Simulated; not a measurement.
# Cl8Bi2Hg3S2, LDA: a self-consistent calculation at fixed positions

Program: an electronic-structure code (development build), plane waves with its own PAW datasets. The cell is a crystal's, with a point defect. It was generated, and needn't be a real material.

## Input

Lengths are in Å, energies in eV and positions fractional. Keys for the starting density, mixing and convergence are left out.

```yaml
crystal:
  lattice:
    - [0.055595, 7.496637, 0.093127]
    - [6.437512, -3.69961, 0.240513]
    - [3.782674, -0.073139, -8.321254]
  atoms:
    - { symbol: Cl, position: [0.128658, 0.26247, 0.558162] }
    - { symbol: Bi, position: [0.858468, 0.757101, 0.419326] }
    - { symbol: Hg, position: [0.510579, 0.49685, 0.001903] }
    - { symbol: Hg, position: [0.012537, 0.510161, 0.006223] }
    - { symbol: Hg, position: [0.492139, 0.98357, 0.015578] }
    - { symbol: Bi, position: [0.758464, 0.995268, 0.501505] }
    - { symbol: Cl, position: [0.272781, 0.003734, 0.496546] }
    - { symbol: Cl, position: [0.46657, 0.390902, 0.711935] }
    - { symbol: Cl, position: [0.067382, 0.632432, 0.282767] }
    - { symbol: Cl, position: [0.532817, 0.568653, 0.286319] }
    - { symbol: Cl, position: [0.92265, 0.38657, 0.713245] }
    - { symbol: Cl, position: [0.927996, 0.870452, 0.857137] }
    - { symbol: Cl, position: [0.083908, 0.122282, 0.146481] }
    - { symbol: S, position: [0.621071, 0.236622, 0.138912] }
    - { symbol: S, position: [0.370092, 0.749938, 0.887568] }
kpoints:
  mp_grid: { grid: [3, 3, 2], shift: [0.0, 0.0, 0.0] }
magnetization:
  spin_polarized: false
scf:
  occupations: { method: fermi_dirac, width: 0.0468 }
  lower_state_search: "off"
hamiltonian:
  pseudopotentials: { kind: paw }
  xc: lda
total_charge: 1
basis:
  ecutwfc: 420
```

## Result

- Free energy: -74837.2994 eV per cell, -4989.1533 eV per atom (its zero depends on the PAW datasets)
- Energy extrapolated to zero smearing: -74837.2582 eV per cell
- Valence electrons: 157
- k-points at the start of the run: 10
- Spin: not polarised

Electrons near each atom are the smooth valence density's integral over a sphere (radii in Å: Cl 1.28, Bi 1.40, Hg 1.40, S 1.32). The spheres may overlap, only waves up to 11 Å⁻¹ are summed, and the values aren't ionic charges.

| Atom | Electrons |
|---|---|
| Cl 1 | 5.93 |
| Bi 2 | 12.70 |
| Hg 3 | 18.49 |
| Hg 4 | 18.48 |
| Hg 5 | 18.71 |
| Bi 6 | 12.64 |
| Cl 7 | 5.98 |
| Cl 8 | 6.00 |
| Cl 9 | 6.05 |
| Cl 10 | 6.07 |
| Cl 11 | 5.94 |
| Cl 12 | 6.01 |
| Cl 13 | 6.06 |
| S 14 | 5.26 |
| S 15 | 5.38 |

Long-wave Fourier components of the smooth valence density, as its integral over the cell times exp(-iG·r), in electrons:

| h k l | d, Å | Re | Im |
|---|---|---|---|
| 0 0 1 | 8.479 | 27.9 | -7.71 |
| 1 0 0 | 6.425 | -3.17 | 10.5 |
| 1 -1 0 | 6.292 | 0.65 | -0.02 |
| 0 1 1 | 6.087 | -17.4 | -3.26 |
| 0 1 0 | 6.003 | -8.95 | 8.65 |
| 1 -1 -1 | 5.672 | -20.9 | -1.93 |
| 1 0 1 | 5.630 | -21.7 | -12.7 |
| 1 0 -1 | 4.729 | -26.4 | -10.7 |
| 1 -1 1 | 4.601 | -31.1 | -4.82 |
| 0 1 2 | 4.301 | -19.9 | 5.16 |
| 0 0 2 | 4.239 | 49.9 | 0.75 |
| 0 1 -1 | 4.214 | -30.4 | -0.28 |
| 1 -1 -2 | 3.930 | -15.1 | -1.75 |
| 1 0 2 | 3.872 | -17.1 | 10.4 |

This state isn't known to be the ground state.
